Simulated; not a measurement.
# RuBr3, PBE: a self-consistent calculation at fixed positions

Program: an electronic-structure code (development build), plane waves with its own PAW datasets. The system is an isolated atom, molecule or cluster in a periodic box.

## Input

Lengths are in Å, energies in eV and positions fractional. Keys for the starting density, mixing and convergence are left out.

```yaml
crystal:
  lattice:
    - [16.346833, 0.0, 0.0]
    - [0.0, 16.346833, 0.0]
    - [0.0, 0.0, 16.346833]
  atoms:
    - { symbol: Ru, position: [0.5, 0.5, 0.5] }
    - { symbol: Br, position: [0.64678945, 0.5, 0.560303574] }
    - { symbol: Br, position: [0.426605275, 0.627123393, 0.560303574] }
    - { symbol: Br, position: [0.426605275, 0.372876607, 0.560303574] }
  symmetry: { detect: false, time_reversal: true }
kpoints:
  mp_grid: { grid: [1, 1, 1], shift: [0.0, 0.0, 0.0] }
magnetization:
  spin_polarized: false
scf:
  occupations: { method: fermi_dirac }
  lower_state_search: "off"
hamiltonian:
  pseudopotentials: { kind: paw }
  xc: pbe
basis:
  ecutwfc: 420
```

## Result

- Free energy: -14225.7249 eV per cell, -3556.4312 eV per atom (its zero depends on the PAW datasets)
- Energy extrapolated to zero smearing: -14225.5710 eV per cell
- Valence electrons: 37
- k-points at the start of the run: 1
- Spin: not polarised

Electrons near each atom are the smooth valence density's integral over a sphere (radii in Å: Ru 1.40, Br 1.40). The spheres may overlap, only waves up to 11 Å⁻¹ are summed, and the values aren't ionic charges.

| Atom | Electrons |
|---|---|
| Ru 1 | 14.53 |
| Br 2 | 5.91 |
| Br 3 | 5.91 |
| Br 4 | 5.91 |

Long-wave Fourier components of the smooth valence density, as its integral over the cell times exp(-iG·r), in electrons:

| h k l | d, Å | Re | Im |
|---|---|---|---|
| 0 0 1 | 16.347 | -34.6 | 7.66 |
| 0 1 0 | 16.347 | -31.9 | 0.00 |
| 1 0 0 | 16.347 | -31.9 | -0.62 |
| 0 1 1 | 11.559 | 29.9 | -5.96 |
| 0 1 -1 | 11.559 | 29.9 | 5.96 |
| 1 0 1 | 11.559 | 30.2 | -5.39 |
| 1 0 -1 | 11.559 | 29.7 | 6.52 |
| 1 1 0 | 11.559 | 27.5 | -1.15 |
| 1 -1 0 | 11.559 | 27.5 | -1.15 |
| 1 1 1 | 9.438 | -25.6 | 5.54 |
| 1 1 -1 | 9.438 | -26.4 | -3.47 |
| 1 -1 1 | 9.438 | -25.6 | 5.54 |
| 1 -1 -1 | 9.438 | -26.4 | -3.47 |
| 0 0 2 | 8.173 | 28.2 | -12.9 |

This state isn't known to be the ground state.
